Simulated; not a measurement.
# C4O4, a composed functional: a self-consistent calculation at fixed positions

Program: an electronic-structure code (development build), plane waves with its own PAW datasets. The cell is strained, with displaced atoms. It was generated, and needn't be a real material.

## Input

Lengths are in Å, energies in eV and positions fractional. Keys for the starting density, mixing and convergence are left out.

```yaml
crystal:
  lattice:
    - [5.71507971, -0.06277603, -0.02598211]
    - [-0.06277603, 5.53564431, 0.1074743]
    - [-0.02598211, 0.1074743, 5.43565233]
  atoms:
    - { symbol: C, position: [0.9614462, 0.95844112, 0.9471646] }
    - { symbol: C, position: [0.54248318, 0.04357063, 0.45754008] }
    - { symbol: C, position: [0.45063134, 0.53595439, 0.03493772] }
    - { symbol: C, position: [0.04723511, 0.46224034, 0.53591363] }
    - { symbol: O, position: [0.05946437, 0.06906831, 0.07657928] }
    - { symbol: O, position: [0.42702432, 0.9294539, 0.56337874] }
    - { symbol: O, position: [0.56626014, 0.428127, 0.945278] }
    - { symbol: O, position: [0.93084629, 0.54725745, 0.43388793] }
kpoints:
  mp_grid: { grid: [3, 3, 4], shift: [0.5, 0.0, 0.0] }
magnetization:
  spin_polarized: false
scf:
  occupations: { method: fermi_dirac }
  lower_state_search: "off"
hamiltonian:
  pseudopotentials: { kind: paw }
  xc: { exchange: { pbe: 0.29, b88: 0.71 }, correlation: pbe }
basis:
  ecutwfc: 420
```

## Result

- Free energy: -3268.9002 eV per cell, -408.6125 eV per atom (its zero depends on the PAW datasets)
- Energy extrapolated to zero smearing: -3268.9002 eV per cell
- Valence electrons: 40
- k-points at the start of the run: 19
- Spin: not polarised

Electrons near each atom are the smooth valence density's integral over a sphere (radii in Å: C 1.06, O 0.95). The spheres may overlap, only waves up to 11 Å⁻¹ are summed, and the values aren't ionic charges.

| Atom | Electrons |
|---|---|
| C 1 | 4.97 |
| C 2 | 5.16 |
| C 3 | 5.31 |
| C 4 | 5.69 |
| O 5 | 6.08 |
| O 6 | 6.14 |
| O 7 | 6.20 |
| O 8 | 6.33 |

Long-wave Fourier components of the smooth valence density, as its integral over the cell times exp(-iG·r), in electrons:

| h k l | d, Å | Re | Im |
|---|---|---|---|
| 1 0 0 | 5.714 | 0.20 | -0.26 |
| 0 1 0 | 5.531 | -0.36 | -0.82 |
| 0 0 1 | 5.432 | -0.13 | -0.52 |
| 1 -1 0 | 4.019 | -0.54 | -3.90 |
| 1 0 -1 | 3.954 | -0.46 | 4.54 |
| 0 1 1 | 3.954 | -0.71 | -4.14 |
| 1 1 0 | 3.931 | 0.45 | -4.60 |
| 1 0 1 | 3.920 | -0.10 | -3.98 |
| 0 1 -1 | 3.802 | 0.59 | -4.49 |
| 1 -1 -1 | 3.285 | 22.6 | 0.66 |
| 1 1 1 | 3.218 | 21.6 | 1.83 |
| 1 -1 1 | 3.179 | 22.2 | -1.09 |
| 1 1 -1 | 3.152 | 22.3 | 0.21 |
| 2 0 0 | 2.857 | 18.0 | 0.52 |

This state isn't known to be the ground state.
